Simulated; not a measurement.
# Dy2Mg6, r2SCAN +U: a self-consistent calculation at fixed positions

Program: an electronic-structure code (development build), plane waves with its own PAW datasets. The cell is strained, with displaced atoms. It was generated, and needn't be a real material.

## Input

Lengths are in Å, energies in eV and positions fractional. Keys for the starting density, mixing and convergence are left out.

```yaml
crystal:
  lattice:
    - [-3.684337, 0.01451, 3.649103]
    - [3.769641, -0.136633, 3.734407]
    - [-0.151142, 7.428303, -0.122123]
  atoms:
    - { symbol: Dy, position: [0.001425, 0.001419, 0.002072], spin: 5.0 }
    - { symbol: Dy, position: [0.511484, 0.497205, 0.503708], spin: -5.0 }
    - { symbol: Mg, position: [0.007216, 0.498121, 0.248203], spin: 0.0 }
    - { symbol: Mg, position: [0.491679, 0.00313, 0.7513], spin: 0.0 }
    - { symbol: Mg, position: [0.996132, 0.488215, 0.753189], spin: 0.0 }
    - { symbol: Mg, position: [0.511579, 0.004901, 0.247131], spin: 0.0 }
    - { symbol: Mg, position: [0.007021, 0.004566, 0.488541], spin: 0.0 }
    - { symbol: Mg, position: [0.492529, 0.489069, 0.001923], spin: 0.0 }
kpoints:
  mp_grid: { grid: [4, 4, 3], shift: [0.5, 0.0, 0.5] }
magnetization:
  spin_polarized: true
scf:
  occupations: { method: gaussian, width: 0.2523 }
hamiltonian:
  pseudopotentials: { kind: paw }
  xc: r2scan
  hubbard:
    projectors: all-electron-ortho-atomic
    sites: [{ species: Dy, l: f, u_eff: 6.39 }]
basis:
  ecutwfc: 500
```

## Result

- Free energy: -32794.7646 eV per cell, -4099.3456 eV per atom (its zero depends on the PAW datasets)
- Energy extrapolated to zero smearing: -32794.7115 eV per cell
- Valence electrons: 100
- k-points at the start of the run: 24
- Spin: collinear
- Total spin moment of the cell: about 0.0 μB

Electrons near each atom are the smooth valence density's integral over a sphere (radii in Å: Dy 1.40, Mg 1.40). The spheres may overlap, only waves up to 11 Å⁻¹ are summed, and the values aren't ionic charges. The spin moments are the program's own, from other spheres that don't overlap.

| Atom | Electrons | Spin moment, μB |
|---|---|---|
| Dy 1 | 17.69 | 5.28 |
| Dy 2 | 17.67 | -5.29 |
| Mg 3 | 8.92 | -0.01 |
| Mg 4 | 8.90 | 0.01 |
| Mg 5 | 8.90 | -0.01 |
| Mg 6 | 8.92 | 0.01 |
| Mg 7 | 8.81 | -0.01 |
| Mg 8 | 8.82 | 0.01 |

Long-wave Fourier components of the smooth valence density, as its integral over the cell times exp(-iG·r), in electrons:

| h k l | d, Å | Re | Im |
|---|---|---|---|
| 0 0 1 | 7.421 | 0.56 | -0.59 |
| 0 1 0 | 5.301 | 0.04 | -2.48 |
| 1 0 0 | 5.185 | 0.07 | 0.26 |
| 0 1 -1 | 4.423 | 14.1 | 0.82 |
| 1 0 1 | 4.261 | 14.6 | -2.31 |
| 1 0 -1 | 4.240 | 13.8 | -0.21 |
| 0 1 1 | 4.212 | 14.5 | -1.23 |
| 1 -1 0 | 3.724 | 12.9 | -0.97 |
| 0 0 2 | 3.710 | 12.8 | -0.13 |
| 1 1 0 | 3.690 | 12.8 | -0.65 |
| 1 -1 1 | 3.383 | 0.58 | 0.70 |
| 1 1 -1 | 3.347 | -2.39 | 2.37 |
| 1 -1 -1 | 3.276 | -1.25 | 1.62 |
| 1 1 1 | 3.262 | 1.55 | 1.37 |

This state isn't known to be the ground state. An open f shell has many self-consistent states, and a run often ends in a higher one.
